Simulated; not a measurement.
# Ca2Rh2O6, PBE: a self-consistent calculation at fixed positions

Program: an electronic-structure code (development build), plane waves with its own PAW datasets. The cell is a known structure type with other elements put in, then strained and with its atoms displaced. It was generated, and needn't be a real material.

## Input

Lengths are in Å, energies in eV and positions fractional. Keys for the starting density, mixing and convergence are left out.

```yaml
crystal:
  lattice:
    - [3.072656, 0.073384, 0.003618]
    - [1.42131, -4.806115, 0.04997]
    - [-0.008393, 0.071291, -7.234595]
  atoms:
    - { symbol: Ca, position: [0.769237, 0.498113, 0.752517] }
    - { symbol: Ca, position: [0.248566, 0.495627, 0.25202] }
    - { symbol: Rh, position: [0.992879, 0.999713, 0.003193] }
    - { symbol: Rh, position: [0.007733, 0.99637, 0.494101] }
    - { symbol: O, position: [0.071539, 0.840165, 0.75507] }
    - { symbol: O, position: [0.924984, 0.152271, 0.249909] }
    - { symbol: O, position: [0.364651, 0.269669, 0.556693] }
    - { symbol: O, position: [0.627333, 0.732271, 0.059557] }
    - { symbol: O, position: [0.641754, 0.730667, 0.441924] }
    - { symbol: O, position: [0.365618, 0.263342, 0.945882] }
kpoints:
  mp_grid: { grid: [6, 4, 3], shift: [0.0, 0.0, 0.0] }
magnetization:
  spin_polarized: false
scf:
  occupations: { method: fermi_dirac }
  lower_state_search: "off"
hamiltonian:
  pseudopotentials: { kind: paw }
  xc: pbe
basis:
  ecutwfc: 420
```

## Result

- Free energy: -19845.7144 eV per cell, -1984.5714 eV per atom (its zero depends on the PAW datasets)
- Energy extrapolated to zero smearing: -19845.5915 eV per cell
- Valence electrons: 90
- k-points at the start of the run: 38
- Spin: not polarised

Electrons near each atom are the smooth valence density's integral over a sphere (radii in Å: Ca 1.40, Rh 1.40, O 0.95). The spheres may overlap, only waves up to 11 Å⁻¹ are summed, and the values aren't ionic charges.

| Atom | Electrons |
|---|---|
| Ca 1 | 8.80 |
| Ca 2 | 8.80 |
| Rh 3 | 16.85 |
| Rh 4 | 16.72 |
| O 5 | 5.72 |
| O 6 | 5.76 |
| O 7 | 5.66 |
| O 8 | 5.66 |
| O 9 | 5.67 |
| O 10 | 5.67 |

Long-wave Fourier components of the smooth valence density, as its integral over the cell times exp(-iG·r), in electrons:

| h k l | d, Å | Re | Im |
|---|---|---|---|
| 0 0 1 | 7.234 | 0.23 | -1.09 |
| 0 1 0 | 4.838 | 15.9 | 0.18 |
| 0 1 -1 | 4.059 | 1.73 | 0.68 |
| 0 1 1 | 3.985 | -1.12 | -1.03 |
| 0 0 2 | 3.617 | 15.9 | 0.90 |
| 1 0 0 | 2.967 | 17.7 | -0.02 |
| 0 1 -2 | 2.925 | 25.6 | -0.18 |
| 1 1 0 | 2.887 | 15.4 | 0.42 |
| 0 1 2 | 2.869 | 24.5 | 0.36 |
| 1 0 1 | 2.748 | -2.46 | 0.94 |
| 1 0 -1 | 2.742 | 2.12 | 0.58 |
| 1 1 -1 | 2.689 | -1.57 | 1.33 |
| 1 1 1 | 2.673 | 2.00 | -0.65 |
| 0 2 0 | 2.419 | 8.68 | 0.46 |

This state isn't known to be the ground state.
